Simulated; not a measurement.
# Bi2Ti2Te, PBE +U: a self-consistent calculation at fixed positions

Program: an electronic-structure code (development build), plane waves with its own PAW datasets. The cell is a known structure type with other elements put in, then strained and with its atoms displaced. It was generated, and needn't be a real material.

## Input

Lengths are in Å, energies in eV and positions fractional. Keys for the starting density, mixing and convergence are left out.

```yaml
crystal:
  lattice:
    - [3.905712, 0.000792, -0.004592]
    - [-1.963289, 1.123799, 9.05302]
    - [1.95217, -3.379374, -0.001403]
  atoms:
    - { symbol: Bi, position: [0.416031, 0.197747, 0.370246] }
    - { symbol: Bi, position: [0.610182, 0.806973, 0.593591] }
    - { symbol: Ti, position: [0.23763, 0.633808, 0.186268], spin: 1, spin_axis: [-0.56338, 0.64296, -0.51885] }
    - { symbol: Ti, position: [0.795995, 0.366557, 0.782156], spin: 1, spin_axis: [0.21562, -0.90788, -0.35954] }
    - { symbol: Te, position: [0.995353, 0.027277, 0.029047] }
kpoints:
  mp_grid: { grid: [5, 2, 5], shift: [0.5, 0.0, 0.5] }
magnetization:
  noncollinear: true
  spin_orbit: false
scf:
  occupations: { method: fermi_dirac }
hamiltonian:
  pseudopotentials: { kind: paw }
  xc: pbe
  hubbard:
    sites: [{ species: Ti, l: d, u_eff: 6.05 }]
    projectors: all-electron-ortho-atomic
basis:
  ecutwfc: 420
```

## Result

- Free energy: -36760.0637 eV per cell, -7352.0127 eV per atom (its zero depends on the PAW datasets)
- Energy extrapolated to zero smearing: -36760.0323 eV per cell
- Valence electrons: 70
- k-points at the start of the run: 50
- Spin: spinor wavefunctions
- Total spin moment of the cell: about (-2.4, 4.8, -0.4) μB

Electrons near each atom are the smooth valence density's integral over a sphere (radii in Å: Bi 1.40, Ti 1.40, Te 1.40). The spheres may overlap, only waves up to 11 Å⁻¹ are summed, and the values aren't ionic charges. The spin moments are the program's own, under a smooth weight round each atom that overlaps its neighbours', so an atom can show some of a neighbour's spin and they needn't add up to the total.

| Atom | Electrons | Spin moment (x, y, z), μB |
|---|---|---|
| Bi 1 | 13.32 | -0.01, 0.02, 0.00 |
| Bi 2 | 13.13 | 0.00, -0.01, 0.00 |
| Ti 3 | 10.85 | -0.81, 1.64, -0.14 |
| Ti 4 | 10.90 | -0.83, 1.68, -0.14 |
| Te 5 | 14.35 | -0.03, 0.06, -0.01 |

Eigenvalues of the Hubbard occupation matrices (spin and orbital together):

- Ti 3 3d: 0.02 0.03 0.03 0.03 0.04 0.05 0.05 0.79 0.85 0.94
- Ti 4 3d: 0.02 0.02 0.02 0.04 0.04 0.05 0.08 0.73 0.94 0.95

Long-wave Fourier components of the smooth valence density, as its integral over the cell times exp(-iG·r), in electrons:

| h k l | d, Å | Re | Im |
|---|---|---|---|
| 0 1 0 | 9.051 | 8.99 | -2.63 |
| 0 2 0 | 4.526 | -7.59 | -3.53 |
| 1 -1 1 | 3.356 | -0.42 | -0.50 |
| 1 0 0 | 3.356 | -1.36 | 1.19 |
| 0 0 1 | 3.354 | 1.35 | -2.89 |
| 1 -1 0 | 3.284 | 1.10 | 3.06 |
| 1 0 1 | 3.280 | 0.52 | -1.31 |
| 0 1 -1 | 3.279 | 1.88 | 0.73 |
| 1 -2 1 | 3.029 | 4.67 | 0.97 |
| 0 1 1 | 3.026 | 2.75 | -3.90 |
| 1 1 0 | 3.025 | 5.47 | -1.04 |
| 0 3 0 | 3.017 | 6.66 | -4.05 |
| 1 -2 0 | 2.874 | 37.0 | 1.12 |
| 0 2 -1 | 2.869 | 36.8 | -4.91 |

This state isn't known to be the ground state.
